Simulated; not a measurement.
# O2Ag4Mn4Bi4, LDA: a self-consistent calculation at fixed positions

Program: an electronic-structure code (development build), plane waves with its own PAW datasets. The cell is a known structure type with other elements put in, then strained and with its atoms displaced. It was generated, and needn't be a real material.

## Input

Lengths are in Å, energies in eV and positions fractional. Keys for the starting density, mixing and convergence are left out.

```yaml
crystal:
  lattice:
    - [2.179517, 3.75691, -0.035516]
    - [-2.240161, 3.791923, -0.015419]
    - [-0.084089, -0.123047, 18.397739]
  atoms:
    - { symbol: O, position: [0.315472, 0.327742, 0.748324] }
    - { symbol: O, position: [0.698185, 0.642849, 0.254853] }
    - { symbol: Ag, position: [0.986639, 0.046337, 6.6e-05] }
    - { symbol: Ag, position: [0.01883, 0.028927, 0.504352] }
    - { symbol: Mn, position: [0.297868, 0.364365, 0.646175], spin: 4.5 }
    - { symbol: Mn, position: [0.626121, 0.676997, 0.165445], spin: 4.5 }
    - { symbol: Mn, position: [0.320544, 0.331854, 0.853657], spin: 4.5 }
    - { symbol: Mn, position: [0.716952, 0.658018, 0.350145], spin: 4.5 }
    - { symbol: Bi, position: [0.305713, 0.331124, 0.381927] }
    - { symbol: Bi, position: [0.667293, 0.67124, 0.885909] }
    - { symbol: Bi, position: [0.297643, 0.339613, 0.111214] }
    - { symbol: Bi, position: [0.648468, 0.678274, 0.614689] }
    - { symbol: Ag, position: [0.013832, 0.991739, 0.249139] }
    - { symbol: Ag, position: [0.001771, 0.025266, 0.746689] }
kpoints:
  mp_grid: { grid: [5, 5, 1], shift: [0.0, 0.0, 0.0] }
magnetization:
  spin_polarized: true
scf:
  occupations: { method: fermi_dirac }
hamiltonian:
  pseudopotentials: { kind: paw }
  xc: lda
basis:
  ecutwfc: 420
```

## Result

- Free energy: -94641.0087 eV per cell, -6760.0721 eV per atom (its zero depends on the PAW datasets)
- Energy extrapolated to zero smearing: -94640.8665 eV per cell
- Valence electrons: 208
- k-points at the start of the run: 13
- Spin: collinear

Electrons near each atom are the smooth valence density's integral over a sphere (radii in Å: O 0.95, Ag 1.40, Mn 1.40, Bi 1.40). The spheres may overlap, only waves up to 11 Å⁻¹ are summed, and the values aren't ionic charges. The spin moments are the program's own, from other spheres that don't overlap.

| Atom | Electrons | Spin moment, μB |
|---|---|---|
| O 1 | 5.58 | 0.16 |
| O 2 | 5.78 | 0.01 |
| Ag 3 | 17.85 | -0.01 |
| Ag 4 | 17.83 | 0.03 |
| Mn 5 | 14.63 | 2.88 |
| Mn 6 | 15.15 | -2.28 |
| Mn 7 | 14.50 | 3.03 |
| Mn 8 | 15.08 | 2.31 |
| Bi 9 | 13.05 | -0.03 |
| Bi 10 | 13.00 | -0.06 |
| Bi 11 | 12.91 | 0.06 |
| Bi 12 | 13.02 | -0.05 |
| Ag 13 | 17.91 | 0.00 |
| Ag 14 | 17.88 | 0.04 |

Long-wave Fourier components of the smooth valence density, as its integral over the cell times exp(-iG·r), in electrons:

| h k l | d, Å | Re | Im |
|---|---|---|---|
| 0 0 1 | 18.396 | -1.29 | -0.72 |
| 0 0 2 | 9.198 | -23.2 | -0.48 |
| 0 0 3 | 6.132 | 2.32 | 7.06 |
| 0 0 4 | 4.599 | -7.86 | 1.11 |
| 0 1 0 | 3.841 | 7.78 | -6.97 |
| 1 0 0 | 3.787 | 18.4 | -5.93 |
| 1 1 0 | 3.774 | 3.82 | -12.4 |
| 0 1 1 | 3.760 | 21.9 | -2.41 |
| 0 1 -1 | 3.759 | -19.7 | -3.62 |
| 1 0 -1 | 3.720 | -21.6 | 1.39 |
| 1 1 -1 | 3.707 | 18.8 | -0.62 |
| 1 0 1 | 3.699 | 16.0 | 0.18 |
| 1 1 1 | 3.687 | -14.5 | 2.44 |
| 0 0 5 | 3.679 | 2.59 | 0.97 |

This state isn't known to be the ground state.
